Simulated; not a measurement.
# Hf, PBEsol: a self-consistent calculation at fixed positions

Program: an electronic-structure code (development build), plane waves with its own PAW datasets. The system is an isolated atom, molecule or cluster in a periodic box.

## Input

Lengths are in Å, energies in eV and positions fractional. Keys for the starting density, mixing and convergence are left out.

```yaml
crystal:
  lattice:
    - [7.625644, 0.0, 0.0]
    - [0.0, 7.676467, 0.0]
    - [0.0, 0.0, 7.409643]
  atoms:
    - { symbol: Hf, position: [0.5, 0.5, 0.5], spin: 2.0 }
kpoints:
  mp_grid: { grid: [1, 1, 1], shift: [0.0, 0.0, 0.0] }
magnetization:
  spin_polarized: true
scf:
  occupations: { method: cold, width: 0.156 }
hamiltonian:
  pseudopotentials: { kind: paw }
  xc: pbesol
basis:
  ecutwfc: 420
```

## Result

- Free energy: -15591.1945 eV per cell, -15591.1945 eV per atom (its zero depends on the PAW datasets)
- Energy extrapolated to zero smearing: -15591.1945 eV per cell
- Valence electrons: 26
- k-points at the start of the run: 1
- Spin: collinear
- Total spin moment of the cell: about 2.0 μB

Electrons near each atom are the smooth valence density's integral over a sphere (radii in Å: Hf 1.40). The spheres may overlap, only waves up to 11 Å⁻¹ are summed, and the values aren't ionic charges. The spin moments are the program's own, from other spheres that don't overlap.

| Atom | Electrons | Spin moment, μB |
|---|---|---|
| Hf 1 | 23.67 | 1.98 |

Long-wave Fourier components of the smooth valence density, as its integral over the cell times exp(-iG·r), in electrons:

| h k l | d, Å | Re | Im |
|---|---|---|---|
| 0 1 0 | 7.676 | -24.0 | 0.00 |
| 1 0 0 | 7.626 | -23.9 | 0.00 |
| 0 0 1 | 7.410 | -23.8 | 0.00 |
| 1 1 0 | 5.410 | 22.3 | 0.00 |
| 1 -1 0 | 5.410 | 22.3 | 0.00 |
| 0 1 1 | 5.331 | 22.2 | 0.00 |
| 0 1 -1 | 5.331 | 22.2 | 0.00 |
| 1 0 1 | 5.314 | 22.2 | 0.00 |
| 1 0 -1 | 5.314 | 22.2 | 0.00 |
| 1 1 1 | 4.369 | -20.8 | 0.00 |
| 1 1 -1 | 4.369 | -20.8 | 0.00 |
| 1 -1 1 | 4.369 | -20.8 | 0.00 |
| 1 -1 -1 | 4.369 | -20.8 | 0.00 |
| 0 2 0 | 3.838 | 19.9 | 0.00 |

This state isn't known to be the ground state.
